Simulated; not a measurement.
# Mn3Rh3As3, PBE: a self-consistent calculation at fixed positions

Program: an electronic-structure code (development build), plane waves with its own PAW datasets. The cell is strained, with displaced atoms. It was generated, and needn't be a real material.

## Input

Lengths are in Å, energies in eV and positions fractional. Keys for the starting density, mixing and convergence are left out.

```yaml
crystal:
  lattice:
    - [6.592384, 0.01503, 0.084293]
    - [-3.283176, 5.551239, -0.058423]
    - [0.048298, -0.010768, 3.364867]
  atoms:
    - { symbol: Mn, position: [0.575895, 0.961255, 0.563212] }
    - { symbol: Mn, position: [0.41311, 0.421085, 0.539707] }
    - { symbol: Mn, position: [0.004852, 0.58631, 0.462352] }
    - { symbol: Rh, position: [0.264141, 0.980913, 0.024661] }
    - { symbol: Rh, position: [0.756484, 0.768372, 0.975985] }
    - { symbol: Rh, position: [0.006761, 0.229227, 0.987787] }
    - { symbol: As, position: [0.95601, 0.958922, 0.473598] }
    - { symbol: As, position: [0.338036, 0.686764, 0.065091] }
    - { symbol: As, position: [0.658592, 0.342288, 0.043033] }
kpoints:
  mp_grid: { grid: [3, 3, 5], shift: [0.5, 0.0, 0.5] }
magnetization:
  spin_polarized: false
scf:
  occupations: { method: fermi_dirac }
  lower_state_search: "off"
hamiltonian:
  pseudopotentials: { kind: paw }
  xc: pbe
basis:
  ecutwfc: 420
```

## Result

- Free energy: -45470.4376 eV per cell, -5052.2708 eV per atom (its zero depends on the PAW datasets)
- Energy extrapolated to zero smearing: -45470.1571 eV per cell
- Valence electrons: 141
- k-points at the start of the run: 23
- Spin: not polarised

Electrons near each atom are the smooth valence density's integral over a sphere (radii in Å: Mn 1.40, Rh 1.40, As 1.40). The spheres may overlap, only waves up to 11 Å⁻¹ are summed, and the values aren't ionic charges.

| Atom | Electrons |
|---|---|
| Mn 1 | 14.79 |
| Mn 2 | 14.47 |
| Mn 3 | 14.60 |
| Rh 4 | 16.69 |
| Rh 5 | 17.21 |
| Rh 6 | 16.60 |
| As 7 | 15.64 |
| As 8 | 14.89 |
| As 9 | 14.37 |

Long-wave Fourier components of the smooth valence density, as the integral over the cell of the density times exp(-iG·r), in electrons:

| h k l | d, Å | Re | Im |
|---|---|---|---|
| 1 0 0 | 5.681 | 2.72 | 1.62 |
| 1 -1 0 | 5.657 | 6.03 | 3.07 |
| 0 1 0 | 5.559 | 8.47 | 10.0 |
| 0 0 1 | 3.364 | 12.5 | -3.66 |
| 2 -1 0 | 3.295 | 7.45 | 10.2 |
| 1 1 0 | 3.237 | 5.76 | 0.51 |
| 1 -2 0 | 3.224 | 7.75 | 6.21 |
| 1 -1 1 | 2.926 | -8.61 | 3.06 |
| 1 0 1 | 2.921 | -6.83 | -6.87 |
| 0 1 -1 | 2.886 | 0.09 | -7.36 |
| 0 1 1 | 2.870 | 5.52 | 0.18 |
| 1 0 -1 | 2.869 | 2.01 | 3.54 |
| 1 -1 -1 | 2.858 | 2.61 | -7.77 |
| 2 0 0 | 2.841 | 10.4 | 6.88 |

This state isn't known to be the ground state. Spin polarisation was switched off, and a magnetic state may lie much lower.
